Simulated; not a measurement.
# Sn3Rh3Er3, r2SCAN: a self-consistent calculation at fixed positions

Program: an electronic-structure code (development build), plane waves with its own PAW datasets. The cell is disordered. It was generated, and needn't be a real material.

## Input

Lengths are in Å, energies in eV and positions fractional. Keys for the starting density, mixing and convergence are left out.

```yaml
crystal:
  lattice:
    - [5.985924, 0.593665, -0.645104]
    - [0.052513, 5.464129, 0.318839]
    - [0.450952, -0.303692, 5.803965]
  atoms:
    - { symbol: Sn, position: [0.487184, 0.523782, 0.056752] }
    - { symbol: Sn, position: [0.071508, 0.088263, 0.582817] }
    - { symbol: Sn, position: [0.176878, 0.268622, 0.176068] }
    - { symbol: Rh, position: [0.847526, 0.329467, 0.879773] }
    - { symbol: Rh, position: [0.833045, 0.750854, 0.684821] }
    - { symbol: Er, position: [0.458828, 0.879632, 0.381647] }
    - { symbol: Er, position: [0.930225, 0.738675, 0.180812] }
    - { symbol: Er, position: [0.427471, 0.380484, 0.61294] }
    - { symbol: Rh, position: [0.762323, 0.23218, 0.294701] }
kpoints:
  mp_grid: { grid: [3, 4, 3], shift: [0.5, 0.0, 0.5] }
magnetization:
  spin_polarized: false
scf:
  occupations: { method: fermi_dirac }
  lower_state_search: standard
hamiltonian:
  pseudopotentials: { kind: paw }
  xc: r2scan
basis:
  ecutwfc: 500
```

## Result

- Free energy: -73651.0393 eV per cell, -8183.4488 eV per atom (its zero depends on the PAW datasets)
- Energy extrapolated to zero smearing: -73650.4743 eV per cell
- Valence electrons: 159
- k-points at the start of the run: 19
- Spin: not polarised

Electrons near each atom are the smooth valence density's integral over a sphere (radii in Å: Sn 1.40, Rh 1.40, Er 1.40). The spheres may overlap, only waves up to 11 Å⁻¹ are summed, and the values aren't ionic charges.

| Atom | Electrons |
|---|---|
| Sn 1 | 12.75 |
| Sn 2 | 12.74 |
| Sn 3 | 12.73 |
| Rh 4 | 16.53 |
| Rh 5 | 16.25 |
| Er 6 | 20.34 |
| Er 7 | 20.11 |
| Er 8 | 20.21 |
| Rh 9 | 16.58 |

Long-wave Fourier components of the smooth valence density, as its integral over the cell times exp(-iG·r), in electrons:

| h k l | d, Å | Re | Im |
|---|---|---|---|
| 1 0 0 | 6.015 | 2.86 | 18.3 |
| 0 0 1 | 5.825 | -13.8 | -17.2 |
| 0 1 0 | 5.445 | -9.65 | -9.77 |
| 1 0 -1 | 4.261 | 20.8 | 9.21 |
| 1 1 0 | 4.258 | 2.33 | -1.14 |
| 1 0 1 | 4.112 | 14.6 | 12.2 |
| 0 1 1 | 3.999 | -14.1 | -13.2 |
| 0 1 -1 | 3.958 | -30.7 | 11.1 |
| 1 -1 0 | 3.847 | 20.7 | -6.30 |
| 1 1 -1 | 3.466 | 6.93 | -7.04 |
| 1 1 1 | 3.410 | 0.65 | 4.77 |
| 1 -1 -1 | 3.256 | -10.2 | -22.7 |
| 1 -1 1 | 3.167 | 1.26 | 18.2 |
| 2 0 0 | 3.007 | 19.3 | 39.4 |

This state isn't known to be the ground state.
